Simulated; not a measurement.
# Pt12Gd4, PBE: a self-consistent calculation at fixed positions

Program: an electronic-structure code (development build), plane waves with its own PAW datasets. The cell is strained, with displaced atoms. It was generated, and needn't be a real material.

## Input

Lengths are in Å, energies in eV and positions fractional. Keys for the starting density, mixing and convergence are left out.

```yaml
crystal:
  lattice:
    - [8.261794, 4.129376, 0.021239]
    - [-0.0203, 8.299352, 0.021158]
    - [0.00533, 0.010579, 4.152733]
  atoms:
    - { symbol: Pt, position: [0.999503, 0.263636, 0.515475] }
    - { symbol: Pt, position: [0.987005, 0.753379, 0.526313] }
    - { symbol: Pt, position: [0.503653, 0.000197, 0.494384] }
    - { symbol: Pt, position: [0.510602, 0.502292, 0.52374] }
    - { symbol: Pt, position: [0.243447, 0.38355, 0.486683] }
    - { symbol: Pt, position: [0.262022, 0.872086, 0.48299] }
    - { symbol: Pt, position: [0.735596, 0.126329, 0.48518] }
    - { symbol: Pt, position: [0.738859, 0.622653, 0.495935] }
    - { symbol: Pt, position: [0.251395, 0.132465, 0.011301] }
    - { symbol: Pt, position: [0.248281, 0.623989, 0.040771] }
    - { symbol: Pt, position: [0.750862, 0.371704, 0.994918] }
    - { symbol: Pt, position: [0.748509, 0.883698, 0.026311] }
    - { symbol: Gd, position: [0.008376, 0.995445, 0.021534] }
    - { symbol: Gd, position: [0.012185, 0.507535, 0.985423] }
    - { symbol: Gd, position: [0.495726, 0.241947, 0.006093] }
    - { symbol: Gd, position: [0.493602, 0.756733, 0.99866] }
kpoints:
  mp_grid: { grid: [2, 3, 4], shift: [0.0, 0.0, 0.0] }
magnetization:
  spin_polarized: false
scf:
  occupations: { method: fermi_dirac }
  lower_state_search: "off"
hamiltonian:
  pseudopotentials: { kind: paw }
  xc: pbe
basis:
  ecutwfc: 420
```

## Result

- Free energy: -187589.5023 eV per cell, -11724.3439 eV per atom (its zero depends on the PAW datasets)
- Energy extrapolated to zero smearing: -187587.6940 eV per cell
- Valence electrons: 288
- k-points at the start of the run: 14
- Spin: not polarised

Electrons near each atom are the smooth valence density's integral over a sphere (radii in Å: Pt 1.40, Gd 1.40). The spheres may overlap, only waves up to 11 Å⁻¹ are summed, and the values aren't ionic charges.

| Atom | Electrons |
|---|---|
| Pt 1 | 16.91 |
| Pt 2 | 16.96 |
| Pt 3 | 17.00 |
| Pt 4 | 16.96 |
| Pt 5 | 17.00 |
| Pt 6 | 16.96 |
| Pt 7 | 16.96 |
| Pt 8 | 16.95 |
| Pt 9 | 16.97 |
| Pt 10 | 16.97 |
| Pt 11 | 16.91 |
| Pt 12 | 16.98 |
| Gd 13 | 16.00 |
| Gd 14 | 16.12 |
| Gd 15 | 16.10 |
| Gd 16 | 16.10 |

Long-wave Fourier components of the smooth valence density, as the integral over the cell of the density times exp(-iG·r), in electrons:

| h k l | d, Å | Re | Im |
|---|---|---|---|
| 1 0 0 | 8.272 | -3.36 | -0.36 |
| 0 1 0 | 7.433 | -0.42 | 0.59 |
| 1 1 0 | 7.404 | -4.19 | 1.68 |
| 1 -1 0 | 4.604 | -4.29 | 1.51 |
| 2 1 0 | 4.583 | -3.10 | 6.01 |
| 0 0 1 | 4.153 | -2.20 | -6.30 |
| 1 2 0 | 4.150 | -1.99 | 5.21 |
| 2 0 0 | 4.136 | -1.96 | -5.38 |
| 0 2 0 | 3.716 | 1.07 | 1.52 |
| 1 0 1 | 3.715 | -1.33 | -2.43 |
| 1 0 -1 | 3.707 | 6.02 | -6.28 |
| 2 2 0 | 3.702 | -6.01 | -7.88 |
| 1 1 1 | 3.631 | 4.82 | 2.00 |
| 0 1 1 | 3.631 | 4.41 | -7.24 |

This state isn't known to be the ground state. Spin polarisation was switched off, and a magnetic state may lie much lower.
